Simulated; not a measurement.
# Cd4As3Cs, PBE: a self-consistent calculation at fixed positions

Program: an electronic-structure code (development build), plane waves with its own PAW datasets. The cell is a known structure type with other elements put in, then strained and with its atoms displaced. It was generated, and needn't be a real material.

## Input

Lengths are in Å, energies in eV and positions fractional. Keys for the starting density, mixing and convergence are left out.

```yaml
crystal:
  lattice:
    - [2.042661, 3.806832, 0.088639]
    - [-2.221451, 3.910057, 0.037993]
    - [0.195175, -2.376576, 12.24113]
  atoms:
    - { symbol: Cd, position: [0.10687, 0.067852, 0.270928] }
    - { symbol: Cd, position: [0.923079, 0.899728, 0.730829] }
    - { symbol: Cd, position: [0.308937, 0.307837, 0.909268] }
    - { symbol: Cd, position: [0.692006, 0.683562, 0.089628] }
    - { symbol: As, position: [0.24227, 0.238773, 0.683909] }
    - { symbol: As, position: [0.749658, 0.781697, 0.318928] }
    - { symbol: As, position: [0.985906, 0.016215, 0.998169] }
    - { symbol: Cs, position: [0.482472, 0.521908, 0.494065] }
kpoints:
  mp_grid: { grid: [5, 5, 2], shift: [0.5, 0.5, 0.5] }
magnetization:
  spin_polarized: false
scf:
  occupations: { method: fermi_dirac }
  lower_state_search: "off"
hamiltonian:
  pseudopotentials: { kind: paw }
  xc: pbe
basis:
  ecutwfc: 420
```

## Result

- Free energy: -53257.8700 eV per cell, -6657.2337 eV per atom (its zero depends on the PAW datasets)
- Energy extrapolated to zero smearing: -53257.8643 eV per cell
- Valence electrons: 134
- k-points at the start of the run: 25
- Spin: not polarised

Electrons near each atom are the smooth valence density's integral over a sphere (radii in Å: Cd 1.40, As 1.40, Cs 1.40). The spheres may overlap, only waves up to 11 Å⁻¹ are summed, and the values aren't ionic charges.

| Atom | Electrons |
|---|---|
| Cd 1 | 18.88 |
| Cd 2 | 18.86 |
| Cd 3 | 18.74 |
| Cd 4 | 18.72 |
| As 5 | 14.19 |
| As 6 | 14.23 |
| As 7 | 14.12 |
| Cs 8 | 6.75 |

Long-wave Fourier components of the smooth valence density, as its integral over the cell times exp(-iG·r), in electrons:

| h k l | d, Å | Re | Im |
|---|---|---|---|
| 0 0 1 | 12.276 | 22.1 | 0.11 |
| 0 0 2 | 6.138 | -17.4 | 1.61 |
| 0 0 3 | 4.092 | 37.7 | -0.98 |
| 1 1 -1 | 3.820 | 31.3 | -0.01 |
| 1 1 0 | 3.797 | -15.4 | 0.19 |
| 0 1 0 | 3.784 | 24.9 | 1.59 |
| 0 1 -1 | 3.731 | -19.4 | -0.14 |
| 1 0 0 | 3.650 | 21.9 | -1.77 |
| 1 0 -1 | 3.560 | -16.4 | -0.55 |
| 1 1 -2 | 3.514 | 22.0 | -1.37 |
| 0 1 1 | 3.511 | 21.1 | -4.35 |
| 1 1 1 | 3.462 | -37.1 | -1.48 |
| 1 0 1 | 3.440 | 21.5 | 3.86 |
| 0 1 -2 | 3.388 | -35.2 | -4.96 |

This state isn't known to be the ground state.
